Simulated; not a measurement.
# Sb4Nd3Mo7, RPBE: a self-consistent calculation at fixed positions

Program: an electronic-structure code (development build), plane waves with its own PAW datasets. The cell is a known structure type with other elements put in, then strained and with its atoms displaced. It was generated, and needn't be a real material.

## Input

Lengths are in Å, energies in eV and positions fractional. Keys for the starting density, mixing and convergence are left out.

```yaml
crystal:
  lattice:
    - [0.035757, 4.266308, -0.001876]
    - [8.274317, -2.064688, -0.084728]
    - [-1.707017, 2.121739, -8.250391]
  atoms:
    - { symbol: Sb, position: [0.338376, 0.109776, 0.396839] }
    - { symbol: Sb, position: [0.647007, 0.862474, 0.577443] }
    - { symbol: Nd, position: [0.10969, 0.651427, 0.32121] }
    - { symbol: Nd, position: [0.861018, 0.323968, 0.683366] }
    - { symbol: Nd, position: [0.519983, 0.0139, 0.995817] }
    - { symbol: Mo, position: [0.129694, 0.074788, 0.736344] }
    - { symbol: Mo, position: [0.847232, 0.964942, 0.276901] }
    - { symbol: Mo, position: [0.370297, 0.598959, 0.845553] }
    - { symbol: Mo, position: [0.609612, 0.405199, 0.144571] }
    - { symbol: Mo, position: [0.040437, 0.712259, 0.672433] }
    - { symbol: Mo, position: [0.965891, 0.275748, 0.328411] }
    - { symbol: Mo, position: [0.488903, 0.491956, 0.502003] }
    - { symbol: Sb, position: [0.196188, 0.315638, 0.987841] }
    - { symbol: Sb, position: [0.815283, 0.679159, 0.020679] }
kpoints:
  mp_grid: { grid: [5, 3, 2], shift: [0.0, 0.5, 0.5] }
magnetization:
  spin_polarized: false
scf:
  occupations: { method: fermi_dirac, width: 0.044 }
  lower_state_search: "off"
hamiltonian:
  pseudopotentials: { kind: paw }
  xc: rpbe
basis:
  ecutwfc: 420
```

## Result

- Free energy: -82727.4521 eV per cell, -5909.1037 eV per atom (its zero depends on the PAW datasets)
- Energy extrapolated to zero smearing: -82727.2725 eV per cell
- Valence electrons: 200
- k-points at the start of the run: 15
- Spin: not polarised

Electrons near each atom are the smooth valence density's integral over a sphere (radii in Å: Sb 1.40, Nd 1.40, Mo 1.40). The spheres may overlap, only waves up to 11 Å⁻¹ are summed, and the values aren't ionic charges.

| Atom | Electrons |
|---|---|
| Sb 1 | 13.51 |
| Sb 2 | 13.35 |
| Nd 3 | 11.71 |
| Nd 4 | 11.72 |
| Nd 5 | 11.57 |
| Mo 6 | 12.69 |
| Mo 7 | 12.89 |
| Mo 8 | 12.76 |
| Mo 9 | 12.92 |
| Mo 10 | 12.72 |
| Mo 11 | 12.84 |
| Mo 12 | 12.57 |
| Sb 13 | 13.58 |
| Sb 14 | 13.43 |

Long-wave Fourier components of the smooth valence density, as its integral over the cell times exp(-iG·r), in electrons:

| h k l | d, Å | Re | Im |
|---|---|---|---|
| 0 0 1 | 8.267 | -6.82 | -1.32 |
| 0 1 0 | 8.133 | -7.31 | -4.14 |
| 0 1 -1 | 6.460 | 3.32 | -0.49 |
| 0 1 1 | 5.305 | -22.8 | -4.67 |
| 0 0 2 | 4.133 | 1.39 | 2.20 |
| 0 2 0 | 4.067 | 0.02 | -7.71 |
| 1 0 0 | 4.066 | 7.05 | 0.40 |
| 1 -1 1 | 4.036 | -2.29 | -3.09 |
| 0 1 -2 | 4.014 | -18.4 | -1.59 |
| 1 0 1 | 3.973 | 6.16 | 0.40 |
| 0 2 -1 | 3.967 | -8.12 | 4.21 |
| 1 -1 0 | 3.943 | 15.1 | 3.46 |
| 0 1 2 | 3.425 | 1.34 | 8.04 |
| 0 2 1 | 3.397 | 4.09 | -7.66 |

This state isn't known to be the ground state.
